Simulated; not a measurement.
# O6Te2, PBE: a self-consistent calculation at fixed positions

Program: an electronic-structure code (development build), plane waves with its own PAW datasets. The cell is strained, with displaced atoms. It was generated, and needn't be a real material.

## Input

Lengths are in Å, energies in eV and positions fractional. Keys for the starting density, mixing and convergence are left out.

```yaml
crystal:
  lattice:
    - [2.310031, -4.313662, -0.001892]
    - [0.007679, 2.77954, -4.036437]
    - [5.192305, 0.011579, -0.001887]
  atoms:
    - { symbol: O, position: [0.11, 0.762364, 0.74562] }
    - { symbol: O, position: [0.499194, 0.34931, 0.750754] }
    - { symbol: O, position: [0.869927, 0.109845, 0.768046] }
    - { symbol: O, position: [0.907823, 0.246693, 0.252015] }
    - { symbol: O, position: [0.515906, 0.67653, 0.254477] }
    - { symbol: O, position: [0.108179, 0.838763, 0.241113] }
    - { symbol: Te, position: [0.028287, 0.985269, 0.985027] }
    - { symbol: Te, position: [0.957092, 0.485251, 0.518126] }
kpoints:
  mp_grid: { grid: [5, 5, 4], shift: [0.0, 0.0, 0.5] }
magnetization:
  spin_polarized: false
scf:
  occupations: { method: fermi_dirac, width: 0.1467 }
  lower_state_search: "off"
hamiltonian:
  pseudopotentials: { kind: paw }
  xc: pbe
basis:
  ecutwfc: 420
```

## Result

- Free energy: -17352.2629 eV per cell, -2169.0329 eV per atom (its zero depends on the PAW datasets)
- Energy extrapolated to zero smearing: -17352.2596 eV per cell
- Valence electrons: 68
- k-points at the start of the run: 50
- Spin: not polarised

Electrons near each atom are the smooth valence density's integral over a sphere (radii in Å: O 0.95, Te 1.40). The spheres may overlap, only waves up to 11 Å⁻¹ are summed, and the values aren't ionic charges.

| Atom | Electrons |
|---|---|
| O 1 | 6.05 |
| O 2 | 6.11 |
| O 3 | 5.82 |
| O 4 | 5.87 |
| O 5 | 5.84 |
| O 6 | 6.01 |
| Te 7 | 16.43 |
| Te 8 | 15.91 |

Long-wave Fourier components of the smooth valence density, as its integral over the cell times exp(-iG·r), in electrons:

| h k l | d, Å | Re | Im |
|---|---|---|---|
| 0 0 1 | 4.356 | 0.58 | 2.22 |
| 0 1 0 | 4.037 | 1.93 | 1.55 |
| 1 -1 0 | 4.035 | -0.44 | -4.38 |
| 1 0 1 | 4.033 | 0.37 | -3.15 |
| 0 1 1 | 3.564 | 26.8 | 2.20 |
| 1 0 0 | 3.558 | 25.2 | 1.47 |
| 1 -1 1 | 3.553 | 26.9 | -0.01 |
| 1 -1 -1 | 2.590 | 9.66 | -1.19 |
| 1 0 2 | 2.588 | 10.5 | 0.03 |
| 0 1 -1 | 2.587 | 11.4 | 0.79 |
| 1 1 1 | 2.451 | 3.58 | 3.78 |
| 1 -2 0 | 2.450 | 5.54 | -0.23 |
| 2 -1 1 | 2.447 | 5.10 | 0.13 |
| 0 1 2 | 2.228 | -0.42 | 2.08 |

This state isn't known to be the ground state.
